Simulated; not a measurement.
# F6CdSn, a composed functional: a self-consistent calculation at fixed positions

Program: an electronic-structure code (development build), plane waves with its own PAW datasets. The cell matches entry 1537438 of the Crystallography Open Database, at 1.032 times its volume per atom.

## Input

Lengths are in Å, energies in eV and positions fractional. Keys for the starting density, mixing and convergence are left out.

```yaml
crystal:
  lattice:
    - [5.42717, 0.0, 0.0]
    - [-2.713585, 4.700071, 0.0]
    - [0.0, -3.133377, 4.87468]
  atoms:
    - { symbol: F, position: [0.421, 0.23, 0.249] }
    - { symbol: F, position: [0.019, 0.44, 0.249] }
    - { symbol: F, position: [0.809, 0.828, 0.249] }
    - { symbol: F, position: [0.579, 0.77, 0.751] }
    - { symbol: F, position: [0.981, 0.56, 0.751] }
    - { symbol: F, position: [0.191, 0.172, 0.751] }
    - { symbol: Cd, position: [0.5, 0.0, 0.5] }
    - { symbol: Sn, position: [0.0, 0.0, 0.0] }
kpoints:
  mp_grid: { grid: [4, 5, 4], shift: [0.5, 0.0, 0.0] }
magnetization:
  spin_polarized: false
scf:
  occupations: { method: cold, width: 0.0184 }
  lower_state_search: "off"
hamiltonian:
  pseudopotentials: { kind: paw }
  xc: { exchange: r2scan, correlation: pbesol }
basis:
  ecutwfc: 500
```

## Result

- Free energy: -19194.6977 eV per cell, -2399.3372 eV per atom (its zero depends on the PAW datasets)
- Energy extrapolated to zero smearing: -19194.6977 eV per cell
- Valence electrons: 76
- k-points at the start of the run: 40
- Spin: not polarised

Electrons near each atom are the smooth valence density's integral over a sphere (radii in Å: F 0.96, Cd 1.40, Sn 1.40). The spheres may overlap, only waves up to 11 Å⁻¹ are summed, and the values aren't ionic charges.

| Atom | Electrons |
|---|---|
| F 1 | 6.70 |
| F 2 | 6.70 |
| F 3 | 6.70 |
| F 4 | 6.70 |
| F 5 | 6.70 |
| F 6 | 6.70 |
| Cd 7 | 18.19 |
| Sn 8 | 12.21 |

Long-wave Fourier components of the smooth valence density, as its integral over the cell times exp(-iG·r), in electrons:

| h k l | d, Å | Re | Im |
|---|---|---|---|
| 0 0 1 | 4.875 | -5.76 | 0.00 |
| 0 1 -1 | 4.475 | 0.14 | 0.00 |
| 1 0 0 | 4.475 | 0.14 | 0.00 |
| 1 -1 0 | 4.475 | 0.14 | 0.00 |
| 1 0 -1 | 3.954 | 20.8 | 0.00 |
| 1 -1 1 | 3.954 | 20.8 | 0.00 |
| 0 1 0 | 3.954 | 20.8 | 0.00 |
| 1 0 1 | 2.886 | 24.5 | 0.00 |
| 1 -1 -1 | 2.886 | 24.5 | 0.00 |
| 0 1 -2 | 2.886 | 24.5 | 0.00 |
| 1 1 -1 | 2.714 | 6.11 | 0.00 |
| 1 -2 1 | 2.714 | 6.11 | 0.00 |
| 2 -1 0 | 2.714 | 6.11 | 0.00 |
| 0 1 1 | 2.483 | -9.69 | 0.00 |

This state isn't known to be the ground state.
